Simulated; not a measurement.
# In2Zr6, PBE: a self-consistent calculation at fixed positions

Program: an electronic-structure code (development build), plane waves with its own PAW datasets. The cell is a known structure type with other elements put in, at an estimated volume. It was generated, and needn't be a real material.

## Input

Lengths are in Å, energies in eV and positions fractional. Keys for the starting density, mixing and convergence are left out.

```yaml
crystal:
  lattice:
    - [5.546905, 0.0, 0.0]
    - [0.0, 5.546905, 0.0]
    - [0.0, 0.0, 5.546905]
  atoms:
    - { symbol: In, position: [0.0, 0.0, 0.0] }
    - { symbol: In, position: [0.5, 0.5, 0.5] }
    - { symbol: Zr, position: [0.25, 0.0, 0.5] }
    - { symbol: Zr, position: [0.5, 0.75, 0.0] }
    - { symbol: Zr, position: [0.75, 0.0, 0.5] }
    - { symbol: Zr, position: [0.5, 0.25, 0.0] }
    - { symbol: Zr, position: [0.0, 0.5, 0.75] }
    - { symbol: Zr, position: [0.0, 0.5, 0.25] }
kpoints:
  mp_grid: { grid: [3, 3, 3], shift: [0.0, 0.0, 0.0] }
magnetization:
  spin_polarized: false
scf:
  occupations: { method: fermi_dirac, width: 0.0952 }
  lower_state_search: "off"
hamiltonian:
  pseudopotentials: { kind: paw }
  xc: pbe
basis:
  ecutwfc: 420
```

## Result

- Free energy: -36300.2775 eV per cell, -4537.5347 eV per atom (its zero depends on the PAW datasets)
- Energy extrapolated to zero smearing: -36300.1169 eV per cell
- Valence electrons: 98
- k-points at the start of the run: 4
- Spin: not polarised

Electrons near each atom are the smooth valence density's integral over a sphere (radii in Å: In 1.40, Zr 1.40). The spheres may overlap, only waves up to 11 Å⁻¹ are summed, and the values aren't ionic charges.

| Atom | Electrons |
|---|---|
| In 1 | 11.75 |
| In 2 | 11.75 |
| Zr 3 | 10.16 |
| Zr 4 | 10.16 |
| Zr 5 | 10.16 |
| Zr 6 | 10.16 |
| Zr 7 | 10.16 |
| Zr 8 | 10.16 |

Long-wave Fourier components of the smooth valence density, as the integral over the cell of the density times exp(-iG·r), in electrons:

| h k l | d, Å | Re | Im |
|---|---|---|---|
| 0 1 1 | 3.922 | 3.03 | 0.00 |
| 0 1 -1 | 3.922 | 3.03 | 0.00 |
| 1 0 1 | 3.922 | 3.03 | 0.00 |
| 1 0 -1 | 3.922 | 3.03 | 0.00 |
| 1 1 0 | 3.922 | 3.03 | 0.00 |
| 1 -1 0 | 3.922 | 3.03 | 0.00 |
| 0 0 2 | 2.773 | 25.1 | 0.00 |
| 0 2 0 | 2.773 | 25.1 | 0.00 |
| 2 0 0 | 2.773 | 25.1 | 0.00 |
| 0 1 2 | 2.481 | 18.2 | 0.00 |
| 0 1 -2 | 2.481 | 18.2 | 0.00 |
| 0 2 1 | 2.481 | -18.2 | 0.00 |
| 0 2 -1 | 2.481 | -18.2 | 0.00 |
| 1 0 2 | 2.481 | -18.2 | 0.00 |

This state isn't known to be the ground state.
